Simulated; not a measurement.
# Rh5Pr, PBE: a self-consistent calculation at fixed positions

Program: an electronic-structure code (development build), plane waves with its own PAW datasets. The cell is a known structure type with other elements put in, then strained and with its atoms displaced. It was generated, and needn't be a real material.

## Input

Lengths are in Å, energies in eV and positions fractional. Keys for the starting density, mixing and convergence are left out.

```yaml
crystal:
  lattice:
    - [5.248816, -0.106496, -0.044402]
    - [-2.716636, 4.668962, 0.000146]
    - [-0.036129, -0.020722, 4.231618]
  atoms:
    - { symbol: Rh, position: [0.500019, 1.0e-06, 0.486109] }
    - { symbol: Rh, position: [0.497645, 0.495261, 0.510071] }
    - { symbol: Rh, position: [0.017169, 0.515066, 0.53169] }
    - { symbol: Rh, position: [0.323005, 0.675829, 0.983131] }
    - { symbol: Rh, position: [0.645558, 0.310105, 0.074045] }
    - { symbol: Pr, position: [0.022691, 0.993649, 0.027181] }
kpoints:
  mp_grid: { grid: [4, 4, 4], shift: [0.5, 0.5, 0.0] }
magnetization:
  spin_polarized: false
scf:
  occupations: { method: fermi_dirac }
  lower_state_search: "off"
hamiltonian:
  pseudopotentials: { kind: paw }
  xc: pbe
basis:
  ecutwfc: 420
```

## Result

- Free energy: -38949.2578 eV per cell, -6491.5430 eV per atom (its zero depends on the PAW datasets)
- Energy extrapolated to zero smearing: -38949.0175 eV per cell
- Valence electrons: 98
- k-points at the start of the run: 32
- Spin: not polarised

Electrons near each atom are the smooth valence density's integral over a sphere (radii in Å: Rh 1.40, Pr 1.40). The spheres may overlap, only waves up to 11 Å⁻¹ are summed, and the values aren't ionic charges.

| Atom | Electrons |
|---|---|
| Rh 1 | 16.59 |
| Rh 2 | 16.41 |
| Rh 3 | 16.55 |
| Rh 4 | 16.52 |
| Rh 5 | 16.59 |
| Pr 6 | 10.42 |

Long-wave Fourier components of the smooth valence density, as its integral over the cell times exp(-iG·r), in electrons:

| h k l | d, Å | Re | Im |
|---|---|---|---|
| 1 -1 0 | 4.641 | -20.6 | -2.48 |
| 0 1 0 | 4.613 | -16.3 | 0.76 |
| 1 0 0 | 4.482 | -19.6 | -4.35 |
| 0 0 1 | 4.231 | -6.36 | -3.66 |
| 1 -1 -1 | 3.143 | 10.3 | -1.09 |
| 0 1 -1 | 3.134 | 13.9 | 3.73 |
| 1 -1 1 | 3.111 | -0.61 | -0.43 |
| 1 0 -1 | 3.108 | 0.98 | -5.50 |
| 0 1 1 | 3.102 | 2.16 | -3.34 |
| 1 0 1 | 3.047 | 10.8 | 2.38 |
| 1 -2 0 | 2.701 | 13.8 | 0.38 |
| 2 -1 0 | 2.623 | 13.3 | 2.63 |
| 1 1 0 | 2.607 | 13.4 | 4.52 |
| 2 -2 0 | 2.320 | 21.6 | -2.38 |

This state isn't known to be the ground state.
